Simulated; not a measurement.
# CoO3Ca2, r2SCAN: a self-consistent calculation at fixed positions

Program: an electronic-structure code (development build), plane waves with its own PAW datasets. The cell is strained, with displaced atoms. It was generated, and needn't be a real material.

## Input

Lengths are in Å, energies in eV and positions fractional. Keys for the starting density, mixing and convergence are left out.

```yaml
crystal:
  lattice:
    - [2.438582, 2.301682, 0.006569]
    - [2.405551, -2.266654, -0.07189]
    - [1.683673, -0.173641, -10.802397]
  atoms:
    - { symbol: Co, position: [0.701622, 0.698758, 0.489054] }
    - { symbol: O, position: [0.171091, 0.192508, 0.501283] }
    - { symbol: O, position: [0.847177, 0.846379, 0.331374] }
    - { symbol: Ca, position: [0.325937, 0.314726, 0.270691] }
    - { symbol: Ca, position: [0.183811, 0.192734, 0.719383] }
    - { symbol: O, position: [0.741458, 0.725074, 0.656041] }
kpoints:
  mp_grid: { grid: [5, 6, 2], shift: [0.0, 0.5, 0.0] }
magnetization:
  spin_polarized: false
scf:
  occupations: { method: fermi_dirac }
  lower_state_search: "off"
hamiltonian:
  pseudopotentials: { kind: paw }
  xc: r2scan
basis:
  ecutwfc: 500
```

## Result

- Free energy: -10482.9344 eV per cell, -1747.1557 eV per atom (its zero depends on the PAW datasets)
- Energy extrapolated to zero smearing: -10482.8788 eV per cell
- Valence electrons: 55
- k-points at the start of the run: 30
- Spin: not polarised

Electrons near each atom are the smooth valence density's integral over a sphere (radii in Å: Co 1.39, O 0.95, Ca 1.40). The spheres may overlap, only waves up to 11 Å⁻¹ are summed, and the values aren't ionic charges.

| Atom | Electrons |
|---|---|
| Co 1 | 17.00 |
| O 2 | 5.52 |
| O 3 | 5.76 |
| Ca 4 | 8.52 |
| Ca 5 | 8.51 |
| O 6 | 5.69 |

Long-wave Fourier components of the smooth valence density, as its integral over the cell times exp(-iG·r), in electrons:

| h k l | d, Å | Re | Im |
|---|---|---|---|
| 0 0 1 | 10.774 | -31.7 | -1.41 |
| 0 0 2 | 5.387 | 0.58 | 0.61 |
| 0 0 3 | 3.591 | -1.82 | -0.89 |
| 1 0 0 | 3.333 | 0.55 | 6.16 |
| 1 0 1 | 3.270 | 0.74 | -8.22 |
| 0 1 0 | 3.268 | -0.72 | 5.44 |
| 0 1 1 | 3.256 | 1.84 | -8.88 |
| 1 0 -1 | 3.105 | -0.10 | -13.3 |
| 0 1 -1 | 3.013 | 0.98 | -11.7 |
| 0 1 2 | 2.985 | -4.45 | 14.5 |
| 1 0 2 | 2.959 | -3.73 | 13.9 |
| 1 0 -2 | 2.725 | -1.12 | 12.5 |
| 0 0 4 | 2.693 | 18.9 | 3.34 |
| 0 1 -2 | 2.636 | -1.66 | 11.7 |

This state isn't known to be the ground state.
